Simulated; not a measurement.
# Sc6Os2C8Se6B2Tl2, r2SCAN: a self-consistent calculation at fixed positions

Program: an electronic-structure code (development build), plane waves with its own PAW datasets. The cell is a stack of two films. It was generated, and needn't be a real material.

## Input

Lengths are in Å, energies in eV and positions fractional. Keys for the starting density, mixing and convergence are left out.

```yaml
crystal:
  lattice:
    - [6.784126, -0.040125, -0.101211]
    - [1.953721, -6.392739, -0.139009]
    - [-0.147962, 0.16983, 9.868724]
  atoms:
    - { symbol: Sc, position: [0.899907, 0.551764, 0.14975] }
    - { symbol: Sc, position: [0.913024, 0.041833, 0.161459] }
    - { symbol: Sc, position: [0.360186, 0.435427, 0.036267] }
    - { symbol: Sc, position: [0.447992, 0.66575, 0.28092] }
    - { symbol: Sc, position: [0.367112, 0.943076, 0.03881] }
    - { symbol: Sc, position: [0.434519, 0.158592, 0.293774] }
    - { symbol: Os, position: [0.79347, 0.310244, 0.362594] }
    - { symbol: Os, position: [0.793989, 0.845432, 0.353571] }
    - { symbol: C, position: [0.158699, 0.227216, 0.144317] }
    - { symbol: C, position: [0.723321, 0.844446, 0.046248] }
    - { symbol: C, position: [0.641448, 0.864346, 0.17717] }
    - { symbol: C, position: [0.106532, 0.263644, 0.28413] }
    - { symbol: C, position: [0.71442, 0.357239, 0.047579] }
    - { symbol: C, position: [0.187806, 0.729347, 0.150575] }
    - { symbol: C, position: [0.100892, 0.755329, 0.282293] }
    - { symbol: C, position: [0.636737, 0.371428, 0.179119] }
    - { symbol: Se, position: [0.981191, 0.382696, 0.888681] }
    - { symbol: Se, position: [0.138659, 0.434305, 0.560993] }
    - { symbol: B, position: [0.751555, 0.467999, 0.742606] }
    - { symbol: B, position: [0.008672, 0.217121, 0.508746] }
    - { symbol: Se, position: [0.495678, 0.56596, 0.822606] }
    - { symbol: Se, position: [0.770933, 0.224878, 0.613362] }
    - { symbol: Se, position: [0.824288, 0.666311, 0.624012] }
    - { symbol: Se, position: [0.254824, 0.932954, 0.53657] }
    - { symbol: Tl, position: [0.025431, 0.868109, 0.887311] }
    - { symbol: Tl, position: [0.434413, 0.122588, 0.815384] }
kpoints:
  mp_grid: { grid: [3, 3, 2], shift: [0.0, 0.0, 0.0] }
magnetization:
  spin_polarized: false
scf:
  occupations: { method: fermi_dirac }
  lower_state_search: "off"
hamiltonian:
  pseudopotentials: { kind: paw }
  xc: r2scan
basis:
  ecutwfc: 500
```

## Result

- Free energy: -93747.8431 eV per cell, -3605.6863 eV per atom (its zero depends on the PAW datasets)
- Energy extrapolated to zero smearing: -93747.7026 eV per cell
- Valence electrons: 258
- k-points at the start of the run: 10
- Spin: not polarised

Electrons near each atom are the smooth valence density's integral over a sphere (radii in Å: Sc 1.40, Os 1.40, C 1.06, Se 1.40, B 1.15, Tl 1.40). The spheres may overlap, only waves up to 11 Å⁻¹ are summed, and the values aren't ionic charges.

| Atom | Electrons |
|---|---|
| Sc 1 | 9.96 |
| Sc 2 | 10.02 |
| Sc 3 | 9.84 |
| Sc 4 | 9.91 |
| Sc 5 | 9.90 |
| Sc 6 | 9.81 |
| Os 7 | 15.23 |
| Os 8 | 15.03 |
| C 9 | 4.15 |
| C 10 | 4.08 |
| C 11 | 4.38 |
| C 12 | 4.06 |
| C 13 | 4.03 |
| C 14 | 4.22 |
| C 15 | 4.04 |
| C 16 | 4.31 |
| Se 17 | 15.13 |
| Se 18 | 15.20 |
| B 19 | 3.34 |
| B 20 | 3.34 |
| Se 21 | 15.36 |
| Se 22 | 15.43 |
| Se 23 | 15.23 |
| Se 24 | 14.95 |
| Tl 25 | 11.25 |
| Tl 26 | 11.28 |

Long-wave Fourier components of the smooth valence density, as its integral over the cell times exp(-iG·r), in electrons:

| h k l | d, Å | Re | Im |
|---|---|---|---|
| 0 0 1 | 9.861 | -0.68 | -12.4 |
| 1 0 0 | 6.475 | 16.9 | 17.4 |
| 0 1 0 | 6.378 | -12.6 | -8.80 |
| 1 0 -1 | 5.459 | -21.7 | -14.5 |
| 0 1 -1 | 5.441 | -9.83 | 21.4 |
| 1 1 0 | 5.420 | -3.35 | -16.8 |
| 1 0 1 | 5.367 | -5.95 | -12.8 |
| 0 1 1 | 5.274 | -0.48 | -13.0 |
| 0 0 2 | 4.931 | -5.38 | -5.24 |
| 1 1 -1 | 4.842 | -3.79 | 6.10 |
| 1 1 1 | 4.663 | 11.7 | 1.18 |
| 1 -1 0 | 3.990 | -10.6 | -7.04 |
| 0 1 -2 | 3.967 | 2.05 | -5.63 |
| 1 0 -2 | 3.958 | 17.4 | -9.55 |

This state isn't known to be the ground state.
